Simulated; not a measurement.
# Fe2O2Cl2, a composed functional: a self-consistent calculation at fixed positions

Program: an electronic-structure code (development build), plane waves with its own PAW datasets. The cell is a known structure type with other elements put in, at an estimated volume. It was generated, and needn't be a real material.

## Input

Lengths are in Å, energies in eV and positions fractional. Keys for the starting density, mixing and convergence are left out.

```yaml
crystal:
  lattice:
    - [3.572918, 0.0, 0.0]
    - [0.0, 3.563048, 0.0]
    - [0.0, 0.0, 7.570244]
  atoms:
    - { symbol: Fe, position: [0.0, 0.5, 0.07], spin: 4.0 }
    - { symbol: Fe, position: [0.5, 0.0, 0.93], spin: 4.0 }
    - { symbol: O, position: [0.0, 0.0, 0.94] }
    - { symbol: O, position: [0.5, 0.5, 0.06] }
    - { symbol: Cl, position: [0.0, 0.0, 0.3] }
    - { symbol: Cl, position: [0.5, 0.5, 0.7] }
kpoints:
  mp_grid: { grid: [3, 3, 1], shift: [0, 0, 0] }
magnetization:
  spin_polarized: true
scf:
  occupations: { method: fermi_dirac }
hamiltonian:
  pseudopotentials: { kind: paw }
  xc: { exchange: pbesol, correlation: pbesol, exx: { coeff: 0.076 } }
total_charge: -1
basis:
  ecutwfc: 420
```

## Result

The hybrid ran on the mesh above. Its free energy and density were then corrected to a 5×5×3 mesh, by adding the change that a PBEsol run showed between the two meshes.

- Free energy: -12143.5630 eV per cell, -2023.9272 eV per atom (its zero depends on the PAW datasets)
- Valence electrons: 59
- k-points at the start of the run: 4
- Spin: collinear
- Total spin moment of the cell: about 6.6 μB

Electrons near each atom are the smooth valence density's integral over a sphere (radii in Å: Fe 1.40, O 0.95, Cl 1.28). The spheres may overlap, only waves up to 11 Å⁻¹ are summed, and the values aren't ionic charges. The spin moments are the program's own, from other spheres that don't overlap.

| Atom | Electrons | Spin moment, μB |
|---|---|---|
| Fe 1 | 16.71 | 2.50 |
| Fe 2 | 16.71 | 2.50 |
| O 3 | 5.87 | 0.19 |
| O 4 | 5.87 | 0.19 |
| Cl 5 | 6.29 | 0.09 |
| Cl 6 | 6.29 | 0.09 |

Long-wave Fourier components of the smooth valence density, as its integral over the cell times exp(-iG·r), in electrons:

| h k l | d, Å | Re | Im |
|---|---|---|---|
| 0 0 1 | 7.570 | 33.8 | 0.00 |
| 0 0 2 | 3.785 | 15.9 | 0.00 |
| 1 0 1 | 3.231 | 0.00 | -14.0 |
| 1 0 -1 | 3.231 | 0.00 | 14.0 |
| 0 1 1 | 3.224 | 0.00 | 6.00 |
| 0 1 -1 | 3.224 | 0.00 | -6.00 |
| 1 0 2 | 2.598 | 0.00 | -7.32 |
| 1 0 -2 | 2.598 | 0.00 | 7.32 |
| 0 1 2 | 2.594 | 0.00 | 24.7 |
| 0 1 -2 | 2.594 | 0.00 | -24.7 |
| 0 0 3 | 2.523 | 12.6 | 0.00 |
| 1 1 0 | 2.523 | -7.33 | 0.00 |
| 1 -1 0 | 2.523 | -7.33 | 0.00 |
| 1 1 1 | 2.393 | -12.2 | 0.00 |

This state isn't known to be the ground state.
